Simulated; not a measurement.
# Au6Sn8Li2, a composed functional: a self-consistent calculation at fixed positions

Program: an electronic-structure code (development build), plane waves with its own PAW datasets. The cell is strained, with displaced atoms. It was generated, and needn't be a real material.

## Input

Lengths are in Å, energies in eV and positions fractional. Keys for the starting density, mixing and convergence are left out.

```yaml
crystal:
  lattice:
    - [4.417366, 0.031904, -0.014614]
    - [-2.181054, 3.81561, -0.000499]
    - [-0.067009, -0.041331, 20.119733]
  atoms:
    - { symbol: Au, position: [0.339002, 0.661582, 0.345423] }
    - { symbol: Au, position: [0.663761, 0.334416, 0.84541] }
    - { symbol: Sn, position: [0.006693, 0.001386, 0.027794] }
    - { symbol: Sn, position: [0.00383, 0.000982, 0.529634] }
    - { symbol: Au, position: [0.004014, 0.002366, 0.16505] }
    - { symbol: Au, position: [0.99439, 0.993678, 0.665313] }
    - { symbol: Au, position: [0.333296, 0.654137, 0.4843] }
    - { symbol: Au, position: [0.662293, 0.318514, 0.983837] }
    - { symbol: Sn, position: [0.677534, 0.342821, 0.40772] }
    - { symbol: Sn, position: [0.345479, 0.674307, 0.908928] }
    - { symbol: Sn, position: [0.996982, 0.992604, 0.294394] }
    - { symbol: Sn, position: [0.004056, 0.007401, 0.796528] }
    - { symbol: Sn, position: [0.666479, 0.347927, 0.124733] }
    - { symbol: Sn, position: [0.328678, 0.664838, 0.626256] }
    - { symbol: Li, position: [0.323209, 0.669269, 0.211415] }
    - { symbol: Li, position: [0.681178, 0.34513, 0.710656] }
kpoints:
  mp_grid: { grid: [5, 5, 1], shift: [0.5, 0.0, 0.5] }
magnetization:
  spin_polarized: false
scf:
  occupations: { method: fermi_dirac, width: 0.0188 }
  lower_state_search: "off"
hamiltonian:
  pseudopotentials: { kind: paw }
  xc: { exchange: r2scan, correlation: pbe }
basis:
  ecutwfc: 500
```

## Result

- Free energy: -127689.5537 eV per cell, -7980.5971 eV per atom (its zero depends on the PAW datasets)
- Energy extrapolated to zero smearing: -127689.5510 eV per cell
- Valence electrons: 232
- k-points at the start of the run: 13
- Spin: not polarised

Electrons near each atom are the smooth valence density's integral over a sphere (radii in Å: Au 1.40, Sn 1.40, Li 1.40). The spheres may overlap, only waves up to 11 Å⁻¹ are summed, and the values aren't ionic charges.

| Atom | Electrons |
|---|---|
| Au 1 | 18.05 |
| Au 2 | 18.05 |
| Sn 3 | 12.31 |
| Sn 4 | 12.30 |
| Au 5 | 18.15 |
| Au 6 | 18.15 |
| Au 7 | 18.04 |
| Au 8 | 18.06 |
| Sn 9 | 12.17 |
| Sn 10 | 12.18 |
| Sn 11 | 12.30 |
| Sn 12 | 12.30 |
| Sn 13 | 12.33 |
| Sn 14 | 12.33 |
| Li 15 | 2.84 |
| Li 16 | 2.84 |

Long-wave Fourier components of the smooth valence density, as its integral over the cell times exp(-iG·r), in electrons:

| h k l | d, Å | Re | Im |
|---|---|---|---|
| 0 0 1 | 20.119 | 0.36 | 0.18 |
| 0 0 2 | 10.060 | 12.8 | 9.25 |
| 0 0 3 | 6.706 | 0.40 | 0.60 |
| 0 0 4 | 5.030 | -19.5 | 3.47 |
| 0 0 5 | 4.024 | 0.08 | -0.08 |
| 1 0 0 | 3.851 | 16.9 | -0.05 |
| 0 1 0 | 3.831 | 16.1 | -0.11 |
| 1 -1 0 | 3.803 | 19.2 | 0.11 |
| 1 0 -1 | 3.788 | 3.67 | 33.6 |
| 1 0 1 | 3.777 | -6.27 | 33.1 |
| 0 1 -1 | 3.766 | -2.51 | -35.8 |
| 0 1 1 | 3.761 | 7.86 | -33.2 |
| 1 -1 -1 | 3.739 | -5.42 | -33.8 |
| 1 -1 1 | 3.734 | 3.40 | -35.6 |

This state isn't known to be the ground state.
